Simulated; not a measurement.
# ErMg3, a composed functional +U: a self-consistent calculation at fixed positions

Program: an electronic-structure code (development build), plane waves with its own PAW datasets. The cell is a known structure type with other elements put in, at an estimated volume. It was generated, and needn't be a real material.

## Input

Lengths are in Å, energies in eV and positions fractional. Keys for the starting density, mixing and convergence are left out.

```yaml
crystal:
  lattice:
    - [0.0, 3.591752, 3.591752]
    - [3.591752, 0.0, 3.591752]
    - [3.591752, 3.591752, 0.0]
  atoms:
    - { symbol: Er, position: [0.0, 0.0, 0.0] }
    - { symbol: Mg, position: [0.5, 0.5, 0.5] }
    - { symbol: Mg, position: [0.25, 0.25, 0.25] }
    - { symbol: Mg, position: [0.75, 0.75, 0.75] }
kpoints:
  mp_grid: { grid: [4, 4, 4], shift: [0.0, 0.0, 0.0] }
magnetization:
  spin_polarized: false
scf:
  occupations: { method: fermi_dirac, width: 0.0207 }
hamiltonian:
  pseudopotentials: { kind: paw }
  xc:
    exchange: { pbe: { weight: 1.0, kappa: 1.252, mu: 0.227 } }
    correlation: lyp
  hubbard:
    projectors: all-electron-ortho-atomic
    sites: [{ species: Er, l: f, u_eff: 3.75 }]
basis:
  ecutwfc: 420
```

## Result

- Free energy: -17876.5016 eV per cell, -4469.1254 eV per atom (its zero depends on the PAW datasets)
- Energy extrapolated to zero smearing: -17876.4915 eV per cell
- Valence electrons: 52
- k-points at the start of the run: 36 (the crystal's symmetry wasn't imposed)
- Spin: not polarised

Electrons near each atom are the smooth valence density's integral over a sphere (radii in Å: Er 1.40, Mg 1.40). The spheres may overlap, only waves up to 11 Å⁻¹ are summed, and the values aren't ionic charges.

| Atom | Electrons |
|---|---|
| Er 1 | 20.12 |
| Mg 2 | 8.95 |
| Mg 3 | 9.00 |
| Mg 4 | 9.00 |

Eigenvalues of the Hubbard occupation matrices (for one spin):

- Er 1 4f: 0.00 0.98 0.98 0.99 0.99 0.99 0.99

Long-wave Fourier components of the smooth valence density, as its integral over the cell times exp(-iG·r), in electrons:

| h k l | d, Å | Re | Im |
|---|---|---|---|
| 0 0 1 | 4.147 | 9.14 | 0.00 |
| 0 1 0 | 4.147 | 9.14 | 0.00 |
| 1 0 0 | 4.147 | 9.14 | 0.00 |
| 1 1 1 | 4.147 | 9.14 | 0.00 |
| 0 1 1 | 3.592 | 8.47 | 0.00 |
| 1 0 1 | 3.592 | 8.49 | 0.00 |
| 1 1 0 | 3.592 | 8.49 | 0.00 |
| 0 1 -1 | 2.540 | 32.6 | 0.00 |
| 1 0 -1 | 2.540 | 32.6 | 0.00 |
| 1 1 2 | 2.540 | 32.6 | 0.00 |
| 1 2 1 | 2.540 | 32.6 | 0.00 |
| 1 -1 0 | 2.540 | 32.6 | 0.00 |
| 2 1 1 | 2.540 | 32.6 | 0.00 |
| 0 1 2 | 2.166 | 5.31 | 0.00 |

This state isn't known to be the ground state.
